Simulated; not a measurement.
# Y2F2Cl2, r2SCAN: a self-consistent calculation at fixed positions

Program: an electronic-structure code (development build), plane waves with its own PAW datasets. The cell is a known structure type with other elements put in, then strained and with its atoms displaced. It was generated, and needn't be a real material.

## Input

Lengths are in Å, energies in eV and positions fractional. Keys for the starting density, mixing and convergence are left out.

```yaml
crystal:
  lattice:
    - [4.141268, -0.007074, 0.021499]
    - [-0.007074, 4.137874, -0.018954]
    - [0.036257, -0.031964, 6.979381]
  atoms:
    - { symbol: "Y", position: [0.251735, 0.249927, 0.197228] }
    - { symbol: "Y", position: [0.712044, 0.748722, 0.818882] }
    - { symbol: F, position: [0.750034, 0.279587, 0.981712] }
    - { symbol: F, position: [0.204504, 0.752131, 0.007957] }
    - { symbol: Cl, position: [0.254907, 0.298323, 0.671569] }
    - { symbol: Cl, position: [0.73026, 0.77305, 0.371533] }
kpoints:
  mp_grid: { grid: [4, 4, 3], shift: [0.0, 0.5, 0.0] }
magnetization:
  spin_polarized: false
scf:
  occupations: { method: fermi_dirac, width: 0.0968 }
  lower_state_search: "off"
hamiltonian:
  pseudopotentials: { kind: paw }
  xc: r2scan
basis:
  ecutwfc: 500
```

## Result

- Free energy: -11516.0636 eV per cell, -1919.3439 eV per atom (its zero depends on the PAW datasets)
- Energy extrapolated to zero smearing: -11515.9540 eV per cell
- Valence electrons: 50
- k-points at the start of the run: 24
- Spin: not polarised

Electrons near each atom are the smooth valence density's integral over a sphere (radii in Å: Y 1.40, F 0.96, Cl 1.28). The spheres may overlap, only waves up to 11 Å⁻¹ are summed, and the values aren't ionic charges.

| Atom | Electrons |
|---|---|
| Y 1 | 8.75 |
| Y 2 | 8.79 |
| F 3 | 6.75 |
| F 4 | 6.75 |
| Cl 5 | 6.24 |
| Cl 6 | 6.21 |

Long-wave Fourier components of the smooth valence density, as its integral over the cell times exp(-iG·r), in electrons:

| h k l | d, Å | Re | Im |
|---|---|---|---|
| 0 0 1 | 6.979 | 12.9 | 1.06 |
| 1 0 0 | 4.141 | -0.78 | 0.06 |
| 0 1 0 | 4.138 | -1.89 | 0.28 |
| 1 0 1 | 3.578 | -3.89 | -1.28 |
| 0 1 -1 | 3.574 | 2.98 | 1.55 |
| 1 0 -1 | 3.545 | 6.74 | 0.88 |
| 0 1 1 | 3.545 | -4.60 | -2.12 |
| 0 0 2 | 3.489 | 0.32 | 2.29 |
| 1 -1 0 | 2.932 | 6.11 | 0.32 |
| 1 1 0 | 2.922 | -6.09 | 0.43 |
| 1 -1 1 | 2.716 | -11.1 | -3.04 |
| 1 1 1 | 2.696 | 10.4 | -0.20 |
| 1 1 -1 | 2.695 | 9.48 | -0.82 |
| 1 -1 -1 | 2.690 | -8.75 | -2.81 |

This state isn't known to be the ground state.
